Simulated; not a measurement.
# Cs2LiAlSe6, PBE with spin-orbit coupling: a self-consistent calculation at fixed positions

Program: an electronic-structure code (development build), plane waves with its own PAW datasets. The cell is a known structure type with other elements put in, at an estimated volume. It was generated, and needn't be a real material.

## Input

Lengths are in Å, energies in eV and positions fractional. Keys for the starting density, mixing and convergence are left out.

```yaml
crystal:
  lattice:
    - [0.0, 4.655301, 4.655301]
    - [4.655301, 0.0, 4.655301]
    - [4.655301, 4.655301, 0.0]
  atoms:
    - { symbol: Cs, position: [0.25, 0.25, 0.25] }
    - { symbol: Cs, position: [0.75, 0.75, 0.75] }
    - { symbol: Li, position: [0.5, 0.5, 0.5] }
    - { symbol: Al, position: [0.0, 0.0, 0.0] }
    - { symbol: Se, position: [0.7689, 0.2311, 0.2311] }
    - { symbol: Se, position: [0.2311, 0.7689, 0.2311] }
    - { symbol: Se, position: [0.2311, 0.7689, 0.7689] }
    - { symbol: Se, position: [0.7689, 0.2311, 0.7689] }
    - { symbol: Se, position: [0.2311, 0.2311, 0.7689] }
    - { symbol: Se, position: [0.7689, 0.7689, 0.2311] }
kpoints:
  mp_grid: { grid: [4, 4, 4], shift: [0.0, 0.0, 0.0] }
magnetization:
  noncollinear: true
  spin_orbit: true
scf:
  occupations: { method: fermi_dirac }
hamiltonian:
  pseudopotentials: { kind: paw_fr }
  xc: pbe
basis:
  ecutwfc: 420
```

## Result

- Free energy: -44906.2793 eV per cell, -4490.6279 eV per atom (its zero depends on the PAW datasets)
- Energy extrapolated to zero smearing: -44906.1545 eV per cell
- Valence electrons: 120
- k-points at the start of the run: 8
- Spin: spinor wavefunctions, with every site's spin moment under 0.01 μB

Electrons near each atom are the smooth valence density's integral over a sphere (radii in Å: Cs 1.40, Li 1.40, Al 1.40, Se 1.40). The spheres may overlap, only waves up to 11 Å⁻¹ are summed, and the values aren't ionic charges.

| Atom | Electrons |
|---|---|
| Cs 1 | 6.76 |
| Cs 2 | 6.76 |
| Li 3 | 3.12 |
| Al 4 | 4.28 |
| Se 5 | 15.13 |
| Se 6 | 15.13 |
| Se 7 | 15.13 |
| Se 8 | 15.13 |
| Se 9 | 15.13 |
| Se 10 | 15.13 |

Long-wave Fourier components of the smooth valence density, as its integral over the cell times exp(-iG·r), in electrons:

| h k l | d, Å | Re | Im |
|---|---|---|---|
| 0 0 1 | 5.375 | 9.32 | 0.00 |
| 0 1 0 | 5.375 | 9.32 | 0.00 |
| 1 0 0 | 5.375 | 9.32 | 0.00 |
| 1 1 1 | 5.375 | 9.32 | 0.00 |
| 0 1 1 | 4.655 | 20.4 | 0.00 |
| 1 0 1 | 4.655 | 20.4 | 0.00 |
| 1 1 0 | 4.655 | 20.4 | 0.00 |
| 0 1 -1 | 3.292 | -11.9 | 0.00 |
| 1 0 -1 | 3.292 | -11.9 | 0.00 |
| 1 1 2 | 3.292 | -11.9 | 0.00 |
| 1 -1 0 | 3.292 | -11.9 | 0.00 |
| 1 2 1 | 3.292 | -11.9 | 0.00 |
| 2 1 1 | 3.292 | -11.9 | 0.00 |
| 0 1 2 | 2.807 | -3.66 | 0.00 |

This state isn't known to be the ground state.
